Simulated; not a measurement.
# FeB6Rb2K, a composed functional: a self-consistent calculation at fixed positions

Program: an electronic-structure code (development build), plane waves with its own PAW datasets. The cell is a known structure type with other elements put in, then strained and with its atoms displaced. It was generated, and needn't be a real material.

## Input

Lengths are in Å, energies in eV and positions fractional. Keys for the starting density, mixing and convergence are left out.

```yaml
crystal:
  lattice:
    - [-0.124372, 4.157452, 4.226137]
    - [4.375552, -0.109664, 4.21143]
    - [4.275495, 4.042687, -0.009607]
  atoms:
    - { symbol: Fe, position: [0.981255, 0.018274, 0.008852] }
    - { symbol: B, position: [0.782696, 0.184639, 0.248143] }
    - { symbol: B, position: [0.214679, 0.773898, 0.222213] }
    - { symbol: B, position: [0.206708, 0.79473, 0.76748] }
    - { symbol: B, position: [0.780884, 0.224141, 0.781353] }
    - { symbol: B, position: [0.235532, 0.21394, 0.790762] }
    - { symbol: B, position: [0.823867, 0.740883, 0.217369] }
    - { symbol: Rb, position: [0.246773, 0.220838, 0.269928] }
    - { symbol: Rb, position: [0.75012, 0.751796, 0.745076] }
    - { symbol: K, position: [0.487373, 0.508286, 0.520539] }
kpoints:
  mp_grid: { grid: [2, 2, 2], shift: [0, 0, 0] }
magnetization:
  spin_polarized: false
scf:
  occupations: { method: cold, width: 0.0159 }
hamiltonian:
  pseudopotentials: { kind: paw }
  xc:
    exchange: pbe
    correlation: pbe
    exx: { coeff: 0.473, omega: 0.123 }
basis:
  ecutwfc: 420
```

## Result

The hybrid ran on the mesh above. Its free energy and density were then corrected to a 4×4×4 mesh, by adding the change that a PBE run showed between the two meshes.

- Free energy: -13472.4547 eV per cell, -1347.2455 eV per atom (its zero depends on the PAW datasets)
- Valence electrons: 61
- k-points at the start of the run: 8
- Spin: not polarised

Electrons near each atom are the smooth valence density's integral over a sphere (radii in Å: Fe 1.40, B 1.15, Rb 1.40, K 1.40). The spheres may overlap, only waves up to 11 Å⁻¹ are summed, and the values aren't ionic charges.

| Atom | Electrons |
|---|---|
| Fe 1 | 17.72 |
| B 2 | 2.66 |
| B 3 | 2.55 |
| B 4 | 2.37 |
| B 5 | 2.69 |
| B 6 | 2.50 |
| B 7 | 2.55 |
| Rb 8 | 7.59 |
| Rb 9 | 7.58 |
| K 10 | 8.53 |

Long-wave Fourier components of the smooth valence density, as its integral over the cell times exp(-iG·r), in electrons:

| h k l | d, Å | Re | Im |
|---|---|---|---|
| 1 0 0 | 5.005 | 10.1 | 1.08 |
| 0 1 0 | 4.983 | 10.6 | -1.18 |
| 0 0 1 | 4.830 | 7.83 | 0.06 |
| 1 1 1 | 4.816 | 8.69 | -0.12 |
| 0 1 1 | 4.383 | 12.6 | -3.55 |
| 1 1 0 | 4.223 | 12.8 | -0.25 |
| 1 0 1 | 4.151 | 12.5 | 0.03 |
| 1 -1 0 | 3.096 | 22.9 | 1.85 |
| 1 0 -1 | 3.050 | 22.9 | 3.86 |
| 1 2 1 | 3.033 | 22.7 | -2.06 |
| 2 1 1 | 2.962 | 22.6 | 1.96 |
| 0 1 -1 | 2.959 | 22.2 | 0.54 |
| 1 1 2 | 2.938 | 22.2 | -2.64 |
| 1 -1 -1 | 2.665 | 6.06 | 1.66 |

This state isn't known to be the ground state.
